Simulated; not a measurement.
# Br8Fe2La2, a composed functional +U: a self-consistent calculation at fixed positions

Program: an electronic-structure code (development build), plane waves with its own PAW datasets. The cell is a slab in vacuum. It was generated, and needn't be a real material.

## Input

Lengths are in Å, energies in eV and positions fractional. Keys for the starting density, mixing and convergence are left out.

```yaml
crystal:
  lattice:
    - [7.976869, 0.0, 0.0]
    - [-1.536735, 6.606465, 0.0]
    - [0.0, 0.0, 21.91174126]
  atoms:
    - { symbol: Br, position: [0.511909, 0.308051, 0.45962254] }
    - { symbol: Br, position: [0.935102, 0.688052, 0.46642098] }
    - { symbol: Br, position: [0.926275, 0.185307, 0.53715831] }
    - { symbol: Br, position: [0.530497, 0.819456, 0.53482556] }
    - { symbol: Fe, position: [0.727178, 0.50322, 0.58588376] }
    - { symbol: Fe, position: [0.745823, 0.006787, 0.41195288] }
    - { symbol: La, position: [0.221531, 0.497134, 0.48950345] }
    - { symbol: La, position: [0.243795, 0.976613, 0.49828929] }
    - { symbol: Br, position: [0.349934, 0.257245, 0.61208012] }
    - { symbol: Br, position: [0.086754, 0.698886, 0.61087305] }
    - { symbol: Br, position: [0.10991, 0.230843, 0.38791988] }
    - { symbol: Br, position: [0.38143, 0.759506, 0.39274654] }
kpoints:
  mp_grid: { grid: [3, 3, 1], shift: [0.5, 0.5, 0.0] }
magnetization:
  spin_polarized: false
scf:
  occupations: { method: fermi_dirac }
  lower_state_search: "off"
hamiltonian:
  pseudopotentials: { kind: paw }
  xc: { exchange: r2scan, correlation: pbe }
  hubbard:
    projectors: all-electron-ortho-atomic
    sites: [{ species: Fe, l: d, u_eff: 6.14 }]
efield:
  axis: 3
  dipole_correction: true
  amplitude: -0.183
basis:
  ecutwfc: 500
```

## Result

- Free energy: -43842.5159 eV per cell, -3653.5430 eV per atom (its zero depends on the PAW datasets)
- Energy extrapolated to zero smearing: -43842.3712 eV per cell
- Valence electrons: 110
- k-points at the start of the run: 5
- Spin: not polarised

Electrons near each atom are the smooth valence density's integral over a sphere (radii in Å: Br 1.40, Fe 1.40, La 1.40). The spheres may overlap, only waves up to 11 Å⁻¹ are summed, and the values aren't ionic charges.

| Atom | Electrons |
|---|---|
| Br 1 | 6.19 |
| Br 2 | 6.20 |
| Br 3 | 6.14 |
| Br 4 | 6.18 |
| Fe 5 | 14.53 |
| Fe 6 | 14.56 |
| La 7 | 8.24 |
| La 8 | 8.23 |
| Br 9 | 6.08 |
| Br 10 | 6.09 |
| Br 11 | 6.13 |
| Br 12 | 6.16 |

Eigenvalues of the Hubbard occupation matrices (for one spin):

- Fe 5 3d: 0.01 0.24 1.00 1.00 1.00
- Fe 6 3d: 0.01 0.28 1.00 1.00 1.00

Long-wave Fourier components of the smooth valence density, as its integral over the cell times exp(-iG·r), in electrons:

| h k l | d, Å | Re | Im |
|---|---|---|---|
| 0 0 1 | 21.912 | -96.5 | -0.85 |
| 0 0 2 | 10.956 | 62.3 | 1.67 |
| 1 0 0 | 7.769 | 0.34 | 1.77 |
| 1 0 1 | 7.323 | -0.72 | -1.43 |
| 1 0 -1 | 7.323 | 0.31 | -1.68 |
| 0 0 3 | 7.304 | -22.4 | -2.31 |
| 0 1 0 | 6.606 | -0.69 | 0.29 |
| 1 0 2 | 6.338 | 1.27 | -0.22 |
| 1 0 -2 | 6.338 | -1.25 | 0.11 |
| 0 1 1 | 6.325 | 0.02 | -15.0 |
| 0 1 -1 | 6.325 | 1.00 | 13.7 |
| 1 -1 0 | 5.712 | -0.34 | 1.18 |
| 0 1 2 | 5.657 | 0.67 | 24.5 |
| 0 1 -2 | 5.657 | -0.84 | -21.8 |

This state isn't known to be the ground state.
